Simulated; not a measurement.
# FeF6Rb2H, r2SCAN: a self-consistent calculation at fixed positions

Program: an electronic-structure code (development build), plane waves with its own PAW datasets. The cell is a known structure type with other elements put in, at an estimated volume. It was generated, and needn't be a real material.

## Input

Lengths are in Å, energies in eV and positions fractional. Keys for the starting density, mixing and convergence are left out.

```yaml
crystal:
  lattice:
    - [0.0, 4.15541937, 4.15541937]
    - [4.15541937, 0.0, 4.15541937]
    - [4.15541937, 4.15541937, 0.0]
  atoms:
    - { symbol: Fe, position: [0.0, 0.0, 0.0], spin: 4.0 }
    - { symbol: F, position: [0.7843, 0.2157, 0.2157], spin: 0.0 }
    - { symbol: F, position: [0.2157, 0.7843, 0.2157], spin: 0.0 }
    - { symbol: F, position: [0.2157, 0.7843, 0.7843], spin: 0.0 }
    - { symbol: F, position: [0.7843, 0.2157, 0.7843], spin: 0.0 }
    - { symbol: F, position: [0.2157, 0.2157, 0.7843], spin: 0.0 }
    - { symbol: F, position: [0.7843, 0.7843, 0.2157], spin: 0.0 }
    - { symbol: Rb, position: [0.25, 0.25, 0.25], spin: 0.0 }
    - { symbol: Rb, position: [0.75, 0.75, 0.75], spin: 0.0 }
    - { symbol: H, position: [0.5, 0.5, 0.5], spin: 0.0 }
kpoints:
  mp_grid: { grid: [4, 4, 4], shift: [0.0, 0.0, 0.0] }
magnetization:
  spin_polarized: true
scf:
  occupations: { method: fermi_dirac }
hamiltonian:
  pseudopotentials: { kind: paw }
  xc: r2scan
basis:
  ecutwfc: 500
```

## Result

- Free energy: -15921.1167 eV per cell, -1592.1117 eV per atom (its zero depends on the PAW datasets)
- Energy extrapolated to zero smearing: -15921.1117 eV per cell
- Valence electrons: 77
- k-points at the start of the run: 36 (the crystal's symmetry wasn't imposed)
- Spin: collinear
- Total spin moment of the cell: about 3.0 μB

Electrons near each atom are the smooth valence density's integral over a sphere (radii in Å: Fe 1.40, F 0.96, Rb 1.40, H 0.66). The spheres may overlap, only waves up to 11 Å⁻¹ are summed, and the values aren't ionic charges. The spin moments are the program's own, from other spheres that don't overlap.

| Atom | Electrons | Spin moment, μB |
|---|---|---|
| Fe 1 | 17.95 | 1.76 |
| F 2 | 6.74 | 0.04 |
| F 3 | 6.74 | 0.04 |
| F 4 | 6.74 | 0.04 |
| F 5 | 6.74 | 0.04 |
| F 6 | 6.75 | 0.01 |
| F 7 | 6.75 | 0.01 |
| Rb 8 | 7.47 | 0.00 |
| Rb 9 | 7.47 | 0.00 |
| H 10 | 0.44 | 0.70 |

Long-wave Fourier components of the smooth valence density, as its integral over the cell times exp(-iG·r), in electrons:

| h k l | d, Å | Re | Im |
|---|---|---|---|
| 0 0 1 | 4.798 | 20.9 | 0.00 |
| 0 1 0 | 4.798 | 20.9 | 0.00 |
| 1 0 0 | 4.798 | 20.9 | 0.00 |
| 1 1 1 | 4.798 | 20.9 | 0.00 |
| 0 1 1 | 4.155 | 15.6 | 0.00 |
| 1 0 1 | 4.155 | 15.6 | 0.00 |
| 1 1 0 | 4.155 | 15.5 | 0.00 |
| 0 1 -1 | 2.938 | 10.8 | 0.00 |
| 1 0 -1 | 2.938 | 10.8 | 0.00 |
| 1 1 2 | 2.938 | 10.7 | 0.00 |
| 1 -1 0 | 2.938 | 10.9 | 0.00 |
| 1 2 1 | 2.938 | 10.8 | 0.00 |
| 2 1 1 | 2.938 | 10.8 | 0.00 |
| 0 1 2 | 2.506 | 7.75 | 0.00 |

This state isn't known to be the ground state.
